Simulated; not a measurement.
# O6Sr4Cu2, a composed functional: a self-consistent calculation at fixed positions

Program: an electronic-structure code (development build), plane waves with its own PAW datasets. The cell matches entry 1530992 of the Crystallography Open Database, at 0.981 times its volume per atom.

## Input

Lengths are in Å, energies in eV and positions fractional. Keys for the starting density, mixing and convergence are left out.

```yaml
crystal:
  lattice:
    - [-6.31676588, 1.94520604, 1.74019913]
    - [12.63353176, -3.89041207, 3.48039827]
    - [6.31676588, 1.94520604, -1.74019913]
  atoms:
    - { symbol: O, position: [0.0, 0.0, 0.0] }
    - { symbol: O, position: [0.0, 0.5, 0.0] }
    - { symbol: Sr, position: [0.5, 0.17605, 0.8521] }
    - { symbol: Sr, position: [0.5, 0.67605, 0.8521] }
    - { symbol: Sr, position: [0.5, 0.32395, 0.1479] }
    - { symbol: Sr, position: [0.5, 0.82395, 0.1479] }
    - { symbol: Cu, position: [0.5, 0.0, 0.5] }
    - { symbol: Cu, position: [0.5, 0.5, 0.5] }
    - { symbol: O, position: [0.5, 0.07735, 0.6547] }
    - { symbol: O, position: [0.5, 0.57735, 0.6547] }
    - { symbol: O, position: [0.5, 0.42265, 0.3453] }
    - { symbol: O, position: [0.5, 0.92265, 0.3453] }
kpoints:
  mp_grid: { grid: [7, 3, 5], shift: [0.5, 0.5, 0.0] }
magnetization:
  spin_polarized: true
scf:
  occupations: { method: fermi_dirac }
hamiltonian:
  pseudopotentials: { kind: paw }
  xc: { exchange: rpw86, correlation: lyp }
basis:
  ecutwfc: 420
```

## Result

- Free energy: -31087.0074 eV per cell, -2590.5839 eV per atom (its zero depends on the PAW datasets)
- Energy extrapolated to zero smearing: -31086.9824 eV per cell
- Valence electrons: 114
- k-points at the start of the run: 53
- Spin: collinear, with every site's spin moment under 0.01 μB

Electrons near each atom are the smooth valence density's integral over a sphere (radii in Å: O 0.95, Sr 1.40, Cu 1.40). The spheres may overlap, only waves up to 11 Å⁻¹ are summed, and the values aren't ionic charges.

| Atom | Electrons |
|---|---|
| O 1 | 5.71 |
| O 2 | 5.71 |
| Sr 3 | 8.16 |
| Sr 4 | 8.16 |
| Sr 5 | 8.16 |
| Sr 6 | 8.16 |
| Cu 7 | 19.15 |
| Cu 8 | 19.15 |
| O 9 | 5.67 |
| O 10 | 5.67 |
| O 11 | 5.67 |
| O 12 | 5.67 |

Long-wave Fourier components of the smooth valence density, as its integral over the cell times exp(-iG·r), in electrons:

| h k l | d, Å | Re | Im |
|---|---|---|---|
| 1 -2 -1 | 6.317 | 29.2 | 0.00 |
| 1 -2 0 | 3.718 | -18.7 | 0.00 |
| 0 0 1 | 3.718 | -18.7 | 0.00 |
| 0 2 0 | 3.355 | 38.4 | 0.00 |
| 1 0 -1 | 3.355 | 38.4 | 0.00 |
| 2 -4 -2 | 3.158 | 8.25 | 0.00 |
| 2 -4 -1 | 2.858 | -18.7 | 0.00 |
| 1 -2 -2 | 2.858 | -18.7 | 0.00 |
| 1 -4 -1 | 2.683 | 34.6 | 0.00 |
| 2 -2 -2 | 2.683 | 34.6 | 0.00 |
| 0 2 -1 | 2.594 | -50.6 | 0.00 |
| 1 0 0 | 2.594 | -50.6 | 0.00 |
| 1 -4 0 | 2.400 | -8.67 | 0.00 |
| 0 2 1 | 2.400 | -8.67 | 0.00 |

This state isn't known to be the ground state.
